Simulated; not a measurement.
# Ni4Hf8, a composed functional: a self-consistent calculation at fixed positions

Program: an electronic-structure code (development build), plane waves with its own PAW datasets. The cell is strained, with displaced atoms. It was generated, and needn't be a real material.

## Input

Lengths are in Å, energies in eV and positions fractional. Keys for the starting density, mixing and convergence are left out.

```yaml
crystal:
  lattice:
    - [-6.40241, 0.028375, 5.052829]
    - [3.195578, -2.937807, 2.50225]
    - [3.25434, 3.083706, 2.608517]
  atoms:
    - { symbol: Ni, position: [0.128719, 0.123561, 0.139017], spin: 2.0 }
    - { symbol: Ni, position: [0.629132, 0.625119, 0.624849], spin: 2.0 }
    - { symbol: Ni, position: [0.378803, 0.376477, 0.373125], spin: 2.0 }
    - { symbol: Ni, position: [0.873383, 0.886137, 0.871529], spin: 2.0 }
    - { symbol: Hf, position: [0.414376, 0.911339, 0.245619], spin: 0.0 }
    - { symbol: Hf, position: [0.92025, 0.414648, 0.74288], spin: 0.0 }
    - { symbol: Hf, position: [0.330324, 0.505047, 0.818782], spin: 0.0 }
    - { symbol: Hf, position: [0.832756, 0.007267, 0.326275], spin: 0.0 }
    - { symbol: Hf, position: [0.084204, 0.576836, 0.266927], spin: 0.0 }
    - { symbol: Hf, position: [0.590924, 0.090239, 0.765143], spin: 0.0 }
    - { symbol: Hf, position: [0.171476, 0.992577, 0.66179], spin: 0.0 }
    - { symbol: Hf, position: [0.673661, 0.490077, 0.181189], spin: 0.0 }
kpoints:
  mp_grid: { grid: [3, 4, 4], shift: [0.0, 0.5, 0.0] }
magnetization:
  spin_polarized: true
scf:
  occupations: { method: fermi_dirac }
hamiltonian:
  pseudopotentials: { kind: paw }
  xc:
    exchange: { pbe: { weight: 1.0, kappa: 0.833, mu: 0.2547 } }
    correlation: { pbe: 1.0 }
basis:
  ecutwfc: 420
```

## Result

- Free energy: -149583.6199 eV per cell, -12465.3017 eV per atom (its zero depends on the PAW datasets)
- Energy extrapolated to zero smearing: -149583.4343 eV per cell
- Valence electrons: 280
- k-points at the start of the run: 24
- Spin: collinear, with every site's spin moment under 0.01 μB

Electrons near each atom are the smooth valence density's integral over a sphere (radii in Å: Ni 1.38, Hf 1.40). The spheres may overlap, only waves up to 11 Å⁻¹ are summed, and the values aren't ionic charges.

| Atom | Electrons |
|---|---|
| Ni 1 | 18.17 |
| Ni 2 | 18.16 |
| Ni 3 | 18.18 |
| Ni 4 | 18.15 |
| Hf 5 | 24.25 |
| Hf 6 | 24.27 |
| Hf 7 | 24.22 |
| Hf 8 | 24.27 |
| Hf 9 | 24.26 |
| Hf 10 | 24.26 |
| Hf 11 | 24.25 |
| Hf 12 | 24.23 |

Long-wave Fourier components of the smooth valence density, as its integral over the cell times exp(-iG·r), in electrons:

| h k l | d, Å | Re | Im |
|---|---|---|---|
| 1 0 0 | 7.936 | 1.23 | 0.52 |
| 0 0 1 | 4.902 | -5.11 | -1.66 |
| 0 1 0 | 4.722 | -0.39 | -2.45 |
| 1 0 -1 | 4.434 | 16.0 | 3.21 |
| 1 -1 0 | 4.352 | 14.9 | 1.58 |
| 0 1 1 | 4.002 | 5.28 | -2.11 |
| 2 0 0 | 3.968 | -6.08 | -0.03 |
| 1 -1 -1 | 3.959 | 0.15 | 2.66 |
| 1 0 1 | 3.950 | -2.83 | 2.50 |
| 1 1 0 | 3.817 | 4.01 | -0.13 |
| 2 0 -1 | 3.299 | 0.33 | 2.27 |
| 2 -1 0 | 3.288 | -0.97 | 1.78 |
| 1 1 1 | 3.281 | -4.79 | 2.66 |
| 2 -1 -1 | 3.212 | -9.84 | 2.00 |

This state isn't known to be the ground state.
